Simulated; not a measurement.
# CPNH4, a composed functional: a self-consistent calculation at fixed positions

Program: an electronic-structure code (development build), plane waves with its own PAW datasets. The system is an isolated atom, molecule or cluster in a periodic box.

## Input

Lengths are in Å, energies in eV and positions fractional. Keys for the starting density, mixing and convergence are left out.

```yaml
crystal:
  lattice:
    - [12.369417, 0.0, 0.0]
    - [0.0, 12.580788, 0.0]
    - [0.0, 0.0, 15.026812]
  atoms:
    - { symbol: C, position: [0.50147207, 0.518622108, 0.422061434] }
    - { symbol: P, position: [0.56792541, 0.468844958, 0.503065779] }
    - { symbol: "N", position: [0.534923443, 0.499251975, 0.615350649] }
    - { symbol: H, position: [0.525807435, 0.503000928, 0.355664994] }
    - { symbol: H, position: [0.43207459, 0.575184726, 0.439398966] }
    - { symbol: H, position: [0.521159178, 0.424815274, 0.644335006] }
    - { symbol: H, position: [0.463986749, 0.538077495, 0.613009818] }
kpoints:
  mp_grid: { grid: [1, 1, 1], shift: [0.0, 0.0, 0.0] }
magnetization:
  spin_polarized: false
scf:
  occupations: { method: fermi_dirac }
  lower_state_search: "off"
hamiltonian:
  pseudopotentials: { kind: paw }
  xc: { exchange: { rpbe: 0.3, slater: 0.7 }, correlation: pbe }
basis:
  ecutwfc: 420
```

## Result

- Free energy: -1399.6740 eV per cell, -199.9534 eV per atom (its zero depends on the PAW datasets)
- Energy extrapolated to zero smearing: -1399.6740 eV per cell
- Valence electrons: 18
- k-points at the start of the run: 1
- Spin: not polarised

Electrons near each atom are the smooth valence density's integral over a sphere (radii in Å: C 1.06, P 1.39, N 1.02, H 0.66). The spheres may overlap, only waves up to 11 Å⁻¹ are summed, and the values aren't ionic charges.

| Atom | Electrons |
|---|---|
| C 1 | 4.39 |
| P 2 | 5.43 |
| N 3 | 5.30 |
| H 4 | 0.87 |
| H 5 | 0.78 |
| H 6 | 0.89 |
| H 7 | 0.97 |

Long-wave Fourier components of the smooth valence density, as its integral over the cell times exp(-iG·r), in electrons:

| h k l | d, Å | Re | Im |
|---|---|---|---|
| 0 0 1 | 15.027 | -14.8 | 1.74 |
| 0 1 0 | 12.581 | -17.0 | -0.25 |
| 1 0 0 | 12.369 | -16.6 | 2.88 |
| 0 1 1 | 9.646 | 14.5 | -1.44 |
| 0 1 -1 | 9.646 | 13.4 | 1.93 |
| 1 0 1 | 9.550 | 12.8 | -4.10 |
| 1 0 -1 | 9.550 | 14.4 | -0.84 |
| 1 1 0 | 8.820 | 16.3 | -2.57 |
| 1 -1 0 | 8.820 | 15.1 | -2.86 |
| 1 1 1 | 7.607 | -13.2 | 3.77 |
| 1 1 -1 | 7.607 | -13.6 | 0.59 |
| 1 -1 1 | 7.607 | -11.0 | 4.03 |
| 1 -1 -1 | 7.607 | -13.5 | 0.89 |
| 0 0 2 | 7.513 | 7.32 | -1.90 |

This state isn't known to be the ground state.
